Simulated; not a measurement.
# Ag5Sr, a composed functional: a self-consistent calculation at fixed positions

Program: an electronic-structure code (development build), plane waves with its own PAW datasets. The cell is a crystal's, with a point defect. It was generated, and needn't be a real material.

## Input

Lengths are in Å, energies in eV and positions fractional. Keys for the starting density, mixing and convergence are left out.

```yaml
crystal:
  lattice:
    - [5.563624, -0.032179, 0.047574]
    - [-2.809679, 4.792231, -0.008049]
    - [0.039035, 0.014911, 4.532068]
  atoms:
    - { symbol: Ag, position: [0.465993, 0.943489, 0.542119] }
    - { symbol: Ag, position: [0.482302, 0.482721, 0.479316] }
    - { symbol: Sr, position: [0.984364, 0.494683, 0.484276] }
    - { symbol: Ag, position: [0.969902, 0.019619, 0.05042] }
    - { symbol: Ag, position: [0.364792, 0.698939, 0.036498] }
    - { symbol: Ag, position: [0.638539, 0.333692, 0.018649] }
kpoints:
  mp_grid: { grid: [2, 2, 3], shift: [0, 0, 0] }
magnetization:
  spin_polarized: false
scf:
  occupations: { method: fermi_dirac }
hamiltonian:
  pseudopotentials: { kind: paw }
  xc:
    exchange: hjs_pbesol
    correlation: pbesol
    exx: { coeff: 0.236, omega: 0.187 }
basis:
  ecutwfc: 420
```

## Result

The hybrid ran on the mesh above. Its free energy and density were then corrected to a 4×4×4 mesh, by adding the change that a PBEsol run showed between the two meshes.

- Free energy: -41220.1930 eV per cell, -6870.0322 eV per atom (its zero depends on the PAW datasets)
- Valence electrons: 105
- k-points at the start of the run: 8
- Spin: not polarised

Electrons near each atom are the smooth valence density's integral over a sphere (radii in Å: Ag 1.40, Sr 1.40). The spheres may overlap, only waves up to 11 Å⁻¹ are summed, and the values aren't ionic charges.

| Atom | Electrons |
|---|---|
| Ag 1 | 18.34 |
| Ag 2 | 18.31 |
| Sr 3 | 8.36 |
| Ag 4 | 17.90 |
| Ag 5 | 18.29 |
| Ag 6 | 18.19 |

Long-wave Fourier components of the smooth valence density, as its integral over the cell times exp(-iG·r), in electrons:

| h k l | d, Å | Re | Im |
|---|---|---|---|
| 1 -1 0 | 4.832 | -5.09 | 5.53 |
| 1 0 0 | 4.783 | -29.8 | -1.27 |
| 0 1 0 | 4.776 | -5.08 | 2.97 |
| 0 0 1 | 4.532 | 8.45 | -8.92 |
| 1 -1 1 | 3.325 | 7.62 | -5.53 |
| 1 0 1 | 3.320 | 16.7 | 3.27 |
| 0 1 1 | 3.298 | 7.62 | -0.50 |
| 1 -1 -1 | 3.286 | 3.67 | 7.78 |
| 0 1 -1 | 3.276 | 8.39 | -6.74 |
| 1 0 -1 | 3.260 | 15.9 | 9.76 |
| 2 -1 0 | 2.781 | 29.2 | 6.46 |
| 1 -2 0 | 2.777 | 16.2 | 16.7 |
| 1 1 0 | 2.749 | 31.8 | -6.15 |
| 2 -2 0 | 2.416 | 19.2 | 1.28 |

This state isn't known to be the ground state.
